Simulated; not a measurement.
# NiO2Ag2, a composed functional: a self-consistent calculation at fixed positions

Program: an electronic-structure code (development build), plane waves with its own PAW datasets. The cell matches entry 1509682 of the Crystallography Open Database, at 1.038 times its volume per atom.

## Input

Lengths are in Å, energies in eV and positions fractional. Keys for the starting density, mixing and convergence are left out.

```yaml
crystal:
  lattice:
    - [2.55598374, 1.47568472, 0.0]
    - [2.55598374, -1.47568472, 0.0]
    - [1.70399591, 0.0, -8.13102331]
  atoms:
    - { symbol: Ni, position: [0.0, 0.0, 0.0] }
    - { symbol: O, position: [0.3894, 0.3894, 0.8733] }
    - { symbol: O, position: [0.6106, 0.6106, 0.1267] }
    - { symbol: Ag, position: [0.7911, 0.7911, 0.64113] }
    - { symbol: Ag, position: [0.2089, 0.2089, 0.35887] }
kpoints:
  mp_grid: { grid: [7, 7, 3], shift: [0.5, 0.5, 0.5] }
magnetization:
  spin_polarized: false
scf:
  occupations: { method: fermi_dirac }
  lower_state_search: "off"
hamiltonian:
  pseudopotentials: { kind: paw }
  xc: { exchange: { pbe: 0.83, slater: 0.17 }, correlation: pbe }
basis:
  ecutwfc: 420
```

## Result

- Free energy: -22066.3377 eV per cell, -4413.2675 eV per atom (its zero depends on the PAW datasets)
- Energy extrapolated to zero smearing: -22066.2828 eV per cell
- Valence electrons: 68
- k-points at the start of the run: 44
- Spin: not polarised

Electrons near each atom are the smooth valence density's integral over a sphere (radii in Å: Ni 1.38, O 0.95, Ag 1.40). The spheres may overlap, only waves up to 11 Å⁻¹ are summed, and the values aren't ionic charges.

| Atom | Electrons |
|---|---|
| Ni 1 | 18.21 |
| O 2 | 5.56 |
| O 3 | 5.56 |
| Ag 4 | 17.99 |
| Ag 5 | 17.99 |

Long-wave Fourier components of the smooth valence density, as the integral over the cell of the density times exp(-iG·r), in electrons:

| h k l | d, Å | Re | Im |
|---|---|---|---|
| 0 0 1 | 8.131 | 2.66 | 0.00 |
| 0 0 2 | 4.066 | 8.98 | 0.00 |
| 0 0 3 | 2.710 | 27.4 | 0.00 |
| 1 1 1 | 2.542 | 11.5 | 0.00 |
| 0 1 0 | 2.542 | 12.0 | 0.00 |
| 1 0 0 | 2.542 | 12.0 | 0.00 |
| 1 1 0 | 2.502 | -5.23 | 0.00 |
| 0 1 1 | 2.502 | -8.08 | 0.00 |
| 1 0 1 | 2.502 | -8.08 | 0.00 |
| 1 1 2 | 2.357 | 18.1 | 0.00 |
| 0 1 -1 | 2.357 | 16.6 | 0.00 |
| 1 0 -1 | 2.357 | 16.6 | 0.00 |
| 1 1 -1 | 2.264 | 35.4 | 0.00 |
| 0 1 2 | 2.264 | 33.5 | 0.00 |

This state isn't known to be the ground state. Spin polarisation was switched off, and a magnetic state may lie much lower.
